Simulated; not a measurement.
# PdFe, PBE: a self-consistent calculation at fixed positions

Program: an electronic-structure code (development build), plane waves with its own PAW datasets. The cell is a known structure type with other elements put in, at an estimated volume. It was generated, and needn't be a real material.

## Input

Lengths are in Å, energies in eV and positions fractional. Keys for the starting density, mixing and convergence are left out.

```yaml
crystal:
  lattice:
    - [2.694963, 0.0, 0.0]
    - [0.0, 2.694963, 0.0]
    - [0.0, 0.0, 3.302836]
  atoms:
    - { symbol: Pd, position: [0.0, 0.0, 0.0] }
    - { symbol: Fe, position: [0.5, 0.5, 0.5] }
kpoints:
  mp_grid: { grid: [7, 7, 5], shift: [0.5, 0.5, 0.5] }
magnetization:
  spin_polarized: false
scf:
  occupations: { method: fermi_dirac, width: 0.0185 }
  lower_state_search: "off"
hamiltonian:
  pseudopotentials: { kind: paw }
  xc: pbe
basis:
  ecutwfc: 420
```

## Result

- Free energy: -11452.3354 eV per cell, -5726.1677 eV per atom (its zero depends on the PAW datasets)
- Energy extrapolated to zero smearing: -11452.3322 eV per cell
- Valence electrons: 34
- k-points at the start of the run: 30
- Spin: not polarised

Electrons near each atom are the smooth valence density's integral over a sphere (radii in Å: Pd 1.40, Fe 1.40). The spheres may overlap, only waves up to 11 Å⁻¹ are summed, and the values aren't ionic charges.

| Atom | Electrons |
|---|---|
| Pd 1 | 17.75 |
| Fe 2 | 16.09 |

Long-wave Fourier components of the smooth valence density, as its integral over the cell times exp(-iG·r), in electrons:

| h k l | d, Å | Re | Im |
|---|---|---|---|
| 0 0 1 | 3.303 | 0.41 | 0.00 |
| 0 1 0 | 2.695 | -0.12 | 0.00 |
| 1 0 0 | 2.695 | -0.12 | 0.00 |
| 0 1 1 | 2.088 | 16.5 | 0.00 |
| 0 1 -1 | 2.088 | 16.5 | 0.00 |
| 1 0 1 | 2.088 | 16.5 | 0.00 |
| 1 0 -1 | 2.088 | 16.5 | 0.00 |
| 1 1 0 | 1.906 | 14.8 | 0.00 |
| 1 -1 0 | 1.906 | 14.8 | 0.00 |
| 0 0 2 | 1.651 | 12.0 | 0.00 |
| 1 1 1 | 1.651 | -1.54 | 0.00 |
| 1 1 -1 | 1.651 | -1.54 | 0.00 |
| 1 -1 1 | 1.651 | -1.54 | 0.00 |
| 1 -1 -1 | 1.651 | -1.54 | 0.00 |

This state isn't known to be the ground state.
